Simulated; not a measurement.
# OsO2K2Cl4, a composed functional: a self-consistent calculation at fixed positions

Program: an electronic-structure code (development build), plane waves with its own PAW datasets. The cell matches entry 1010629 of the Crystallography Open Database, at 0.986 times its volume per atom.

## Input

Lengths are in Å, energies in eV and positions fractional. Keys for the starting density, mixing and convergence are left out.

```yaml
crystal:
  lattice:
    - [-3.478339, 3.478339, 4.354144]
    - [3.478339, -3.478339, 4.354144]
    - [3.478339, 3.478339, -4.354144]
  atoms:
    - { symbol: Os, position: [0.0, 0.0, 0.0] }
    - { symbol: O, position: [0.212, 0.212, 0.0] }
    - { symbol: O, position: [0.788, 0.788, 0.0] }
    - { symbol: K, position: [0.75, 0.25, 0.5] }
    - { symbol: K, position: [0.25, 0.75, 0.5] }
    - { symbol: Cl, position: [0.23, 0.23, 0.46] }
    - { symbol: Cl, position: [0.23, 0.77, 0.0] }
    - { symbol: Cl, position: [0.77, 0.77, 0.54] }
    - { symbol: Cl, position: [0.77, 0.23, 0.0] }
kpoints:
  mp_grid: { grid: [4, 4, 4], shift: [0.0, 0.0, 0.0] }
magnetization:
  spin_polarized: false
scf:
  occupations: { method: cold, width: 0.2739 }
  lower_state_search: "off"
hamiltonian:
  pseudopotentials: { kind: paw }
  xc: { exchange: r2scan, correlation: pbesol }
basis:
  ecutwfc: 500
```

## Result

- Free energy: -19995.4461 eV per cell, -2221.7162 eV per atom (its zero depends on the PAW datasets)
- Energy extrapolated to zero smearing: -19995.4461 eV per cell
- Valence electrons: 74
- k-points at the start of the run: 13
- Spin: not polarised

Electrons near each atom are the smooth valence density's integral over a sphere (radii in Å: Os 1.40, O 0.95, K 1.40, Cl 1.28). The spheres may overlap, only waves up to 11 Å⁻¹ are summed, and the values aren't ionic charges.

| Atom | Electrons |
|---|---|
| Os 1 | 15.61 |
| O 2 | 5.59 |
| O 3 | 5.59 |
| K 4 | 7.81 |
| K 5 | 7.81 |
| Cl 6 | 6.38 |
| Cl 7 | 6.38 |
| Cl 8 | 6.38 |
| Cl 9 | 6.38 |

Long-wave Fourier components of the smooth valence density, as its integral over the cell times exp(-iG·r), in electrons:

| h k l | d, Å | Re | Im |
|---|---|---|---|
| 0 1 0 | 5.435 | 18.4 | 0.00 |
| 0 1 -1 | 5.435 | 18.4 | 0.00 |
| 1 0 0 | 5.435 | 18.4 | 0.00 |
| 1 0 -1 | 5.435 | 18.4 | 0.00 |
| 0 0 1 | 4.919 | 9.84 | 0.00 |
| 1 -1 0 | 4.919 | 9.84 | 0.00 |
| 1 1 -1 | 4.354 | 9.77 | 0.00 |
| 1 -1 1 | 3.478 | 14.7 | 0.00 |
| 1 -1 -1 | 3.478 | 14.7 | 0.00 |
| 0 2 -1 | 3.260 | 12.3 | 0.00 |
| 1 1 0 | 3.260 | 12.3 | 0.00 |
| 1 1 -2 | 3.260 | 12.3 | 0.00 |
| 2 0 -1 | 3.260 | 12.3 | 0.00 |
| 0 1 1 | 2.930 | 8.96 | 0.00 |

This state isn't known to be the ground state.
